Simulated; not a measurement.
# Sr2S6, a composed functional: a self-consistent calculation at fixed positions

Program: an electronic-structure code (development build), plane waves with its own PAW datasets. The cell is a known structure type with other elements put in, then strained and with its atoms displaced. It was generated, and needn't be a real material.

## Input

Lengths are in Å, energies in eV and positions fractional. Keys for the starting density, mixing and convergence are left out.

```yaml
crystal:
  lattice:
    - [6.839028, -0.008125, -0.010209]
    - [-0.008125, 6.900873, -0.009598]
    - [-0.005959, -0.005602, 3.996611]
  atoms:
    - { symbol: Sr, position: [0.985265, 0.001904, 0.987765] }
    - { symbol: Sr, position: [0.497373, 0.501309, 0.005651] }
    - { symbol: S, position: [0.204202, 0.689503, 0.483697] }
    - { symbol: S, position: [0.691926, 0.800036, 0.528216] }
    - { symbol: S, position: [0.799185, 0.302701, 0.488297] }
    - { symbol: S, position: [0.295814, 0.201958, 0.496677] }
    - { symbol: S, position: [0.997916, 0.504879, 0.161718] }
    - { symbol: S, position: [0.502772, 0.996105, 0.820913] }
kpoints:
  mp_grid: { grid: [3, 3, 5], shift: [0.5, 0.0, 0.0] }
magnetization:
  spin_polarized: false
scf:
  occupations: { method: fermi_dirac }
  lower_state_search: "off"
hamiltonian:
  pseudopotentials: { kind: paw }
  xc: { exchange: slater, correlation: pbe }
basis:
  ecutwfc: 420
```

## Result

- Free energy: -11927.1600 eV per cell, -1490.8950 eV per atom (its zero depends on the PAW datasets)
- Energy extrapolated to zero smearing: -11927.1576 eV per cell
- Valence electrons: 56
- k-points at the start of the run: 23
- Spin: not polarised

Electrons near each atom are the smooth valence density's integral over a sphere (radii in Å: Sr 1.40, S 1.32). The spheres may overlap, only waves up to 11 Å⁻¹ are summed, and the values aren't ionic charges.

| Atom | Electrons |
|---|---|
| Sr 1 | 7.97 |
| Sr 2 | 7.99 |
| S 3 | 5.12 |
| S 4 | 5.18 |
| S 5 | 5.10 |
| S 6 | 5.06 |
| S 7 | 5.05 |
| S 8 | 5.08 |

Long-wave Fourier components of the smooth valence density, as the integral over the cell of the density times exp(-iG·r), in electrons:

| h k l | d, Å | Re | Im |
|---|---|---|---|
| 0 1 0 | 6.901 | -0.47 | 0.11 |
| 1 0 0 | 6.839 | -0.32 | 0.60 |
| 1 -1 0 | 4.863 | 3.79 | 1.52 |
| 1 1 0 | 4.852 | 3.68 | 0.48 |
| 0 0 1 | 3.997 | 0.76 | 0.37 |
| 0 1 -1 | 3.463 | 0.48 | -6.01 |
| 1 0 -1 | 3.455 | 1.14 | 5.54 |
| 0 1 1 | 3.454 | -0.51 | 6.36 |
| 0 2 0 | 3.450 | 6.82 | -0.42 |
| 1 0 1 | 3.446 | -0.33 | -4.35 |
| 2 0 0 | 3.420 | 6.37 | 0.86 |
| 1 1 -1 | 3.091 | 7.75 | 1.39 |
| 1 -1 -1 | 3.088 | 8.38 | -0.69 |
| 1 -1 1 | 3.087 | 7.25 | 1.21 |

This state isn't known to be the ground state.
